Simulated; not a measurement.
# LuS4Mo2, PBE: a self-consistent calculation at fixed positions

Program: an electronic-structure code (development build), plane waves with its own PAW datasets. The cell is a known structure type with other elements put in, at an estimated volume. It was generated, and needn't be a real material.

## Input

Lengths are in Å, energies in eV and positions fractional. Keys for the starting density, mixing and convergence are left out.

```yaml
crystal:
  lattice:
    - [0.0, 3.432043, 0.0]
    - [3.869484, -1.716021, 5.406352]
    - [2.985699, 0.0, -5.406352]
  atoms:
    - { symbol: Lu, position: [0.0, 0.0, 0.0] }
    - { symbol: S, position: [0.3622, 0.7244, 0.0228] }
    - { symbol: S, position: [0.6378, 0.2756, 0.9772] }
    - { symbol: S, position: [0.1045, 0.209, 0.4411] }
    - { symbol: S, position: [0.8955, 0.791, 0.5589] }
    - { symbol: Mo, position: [0.2569, 0.5138, 0.3095] }
    - { symbol: Mo, position: [0.7431, 0.4862, 0.6905] }
kpoints:
  mp_grid: { grid: [6, 3, 3], shift: [0.0, 0.5, 0.0] }
magnetization:
  spin_polarized: false
scf:
  occupations: { method: fermi_dirac }
  lower_state_search: "off"
hamiltonian:
  pseudopotentials: { kind: paw }
  xc: pbe
basis:
  ecutwfc: 420
```

## Result

- Free energy: -28258.9199 eV per cell, -4036.9886 eV per atom (its zero depends on the PAW datasets)
- Energy extrapolated to zero smearing: -28258.8646 eV per cell
- Valence electrons: 77
- k-points at the start of the run: 28
- Spin: not polarised

Electrons near each atom are the smooth valence density's integral over a sphere (radii in Å: Lu 1.40, S 1.32, Mo 1.40). The spheres may overlap, only waves up to 11 Å⁻¹ are summed, and the values aren't ionic charges.

| Atom | Electrons |
|---|---|
| Lu 1 | 23.31 |
| S 2 | 5.51 |
| S 3 | 5.51 |
| S 4 | 5.51 |
| S 5 | 5.51 |
| Mo 6 | 12.57 |
| Mo 7 | 12.57 |

Long-wave Fourier components of the smooth valence density, as its integral over the cell times exp(-iG·r), in electrons:

| h k l | d, Å | Re | Im |
|---|---|---|---|
| 0 1 0 | 6.001 | -0.34 | 0.00 |
| 0 0 1 | 5.574 | 14.0 | 0.00 |
| 0 1 -1 | 5.406 | 26.5 | 0.00 |
| 0 1 1 | 3.416 | 22.3 | 0.00 |
| 0 2 -1 | 3.301 | 15.1 | 0.00 |
| 1 -1 0 | 3.300 | 18.3 | 0.00 |
| 1 0 0 | 3.300 | 18.3 | 0.00 |
| 0 1 -2 | 3.086 | 25.0 | 0.00 |
| 0 2 0 | 3.000 | 22.7 | 0.00 |
| 1 0 -1 | 2.999 | 26.3 | 0.00 |
| 1 -1 1 | 2.999 | 26.3 | 0.00 |
| 0 0 2 | 2.787 | 14.0 | 0.00 |
| 0 2 -2 | 2.703 | -3.01 | 0.00 |
| 1 0 1 | 2.703 | -3.62 | 0.00 |

This state isn't known to be the ground state.
